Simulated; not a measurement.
# Li2Y4O8, a composed functional: a self-consistent calculation at fixed positions

Program: an electronic-structure code (development build), plane waves with its own PAW datasets. The cell is a slab in vacuum. It was generated, and needn't be a real material.

## Input

Lengths are in Å, energies in eV and positions fractional. Keys for the starting density, mixing and convergence are left out.

```yaml
crystal:
  lattice:
    - [6.629953, 0.0, 0.0]
    - [3.29838, -5.729627, 0.0]
    - [0.0, 0.0, 15.77052]
  atoms:
    - { symbol: Li, position: [0.230654, 0.221189, 0.233009] }
    - { symbol: Li, position: [0.554597, 0.570581, 0.316153] }
    - { symbol: "Y", position: [0.730114, 0.721762, 0.104045] }
    - { symbol: "Y", position: [0.886014, 0.893876, 0.275333] }
    - { symbol: "Y", position: [0.227716, 0.726625, 0.105667] }
    - { symbol: "Y", position: [0.722889, 0.229798, 0.103219] }
    - { symbol: O, position: [0.409355, 0.420588, 0.023577] }
    - { symbol: O, position: [0.886041, 0.892181, 0.031631] }
    - { symbol: O, position: [0.856721, 0.40984, 0.027456] }
    - { symbol: O, position: [0.037652, 0.591085, 0.180363] }
    - { symbol: O, position: [0.567637, 0.555156, 0.171869] }
    - { symbol: O, position: [0.038686, 0.039035, 0.183812] }
    - { symbol: O, position: [0.416812, 0.849055, 0.023981] }
    - { symbol: O, position: [0.596736, 0.042091, 0.185767] }
kpoints:
  mp_grid: { grid: [3, 3, 1], shift: [0.5, 0.0, 0.0] }
magnetization:
  spin_polarized: false
scf:
  occupations: { method: cold, width: 0.1392 }
  lower_state_search: "off"
hamiltonian:
  pseudopotentials: { kind: paw }
  xc: { exchange: pbe, correlation: none }
basis:
  ecutwfc: 420
```

## Result

- Free energy: -20073.0292 eV per cell, -1433.7878 eV per atom (its zero depends on the PAW datasets)
- Energy extrapolated to zero smearing: -20073.0395 eV per cell
- Valence electrons: 98
- k-points at the start of the run: 5
- Spin: not polarised

Electrons near each atom are the smooth valence density's integral over a sphere (radii in Å: Li 1.40, Y 1.40, O 0.95). The spheres may overlap, only waves up to 11 Å⁻¹ are summed, and the values aren't ionic charges.

| Atom | Electrons |
|---|---|
| Li 1 | 2.48 |
| Li 2 | 2.31 |
| Y 3 | 9.35 |
| Y 4 | 8.97 |
| Y 5 | 9.26 |
| Y 6 | 9.29 |
| O 7 | 5.44 |
| O 8 | 5.59 |
| O 9 | 5.46 |
| O 10 | 5.68 |
| O 11 | 5.72 |
| O 12 | 5.68 |
| O 13 | 5.43 |
| O 14 | 5.68 |

Long-wave Fourier components of the smooth valence density, as its integral over the cell times exp(-iG·r), in electrons:

| h k l | d, Å | Re | Im |
|---|---|---|---|
| 0 0 1 | 15.771 | 56.7 | -60.5 |
| 0 0 2 | 7.885 | 1.08 | -48.9 |
| 1 0 0 | 5.746 | 2.46 | 17.5 |
| 1 1 0 | 5.731 | 13.1 | 9.36 |
| 0 1 0 | 5.730 | 2.09 | 16.7 |
| 1 0 1 | 5.399 | 9.17 | 3.81 |
| 1 0 -1 | 5.399 | -14.4 | 13.4 |
| 1 1 1 | 5.387 | 17.4 | -6.36 |
| 1 1 -1 | 5.387 | -0.45 | 8.27 |
| 0 1 1 | 5.385 | 7.43 | 3.65 |
| 0 1 -1 | 5.385 | -14.5 | 13.0 |
| 0 0 3 | 5.257 | -6.88 | -16.8 |
| 1 0 2 | 4.644 | 0.56 | -0.03 |
| 1 0 -2 | 4.644 | -15.6 | -1.42 |

This state isn't known to be the ground state.
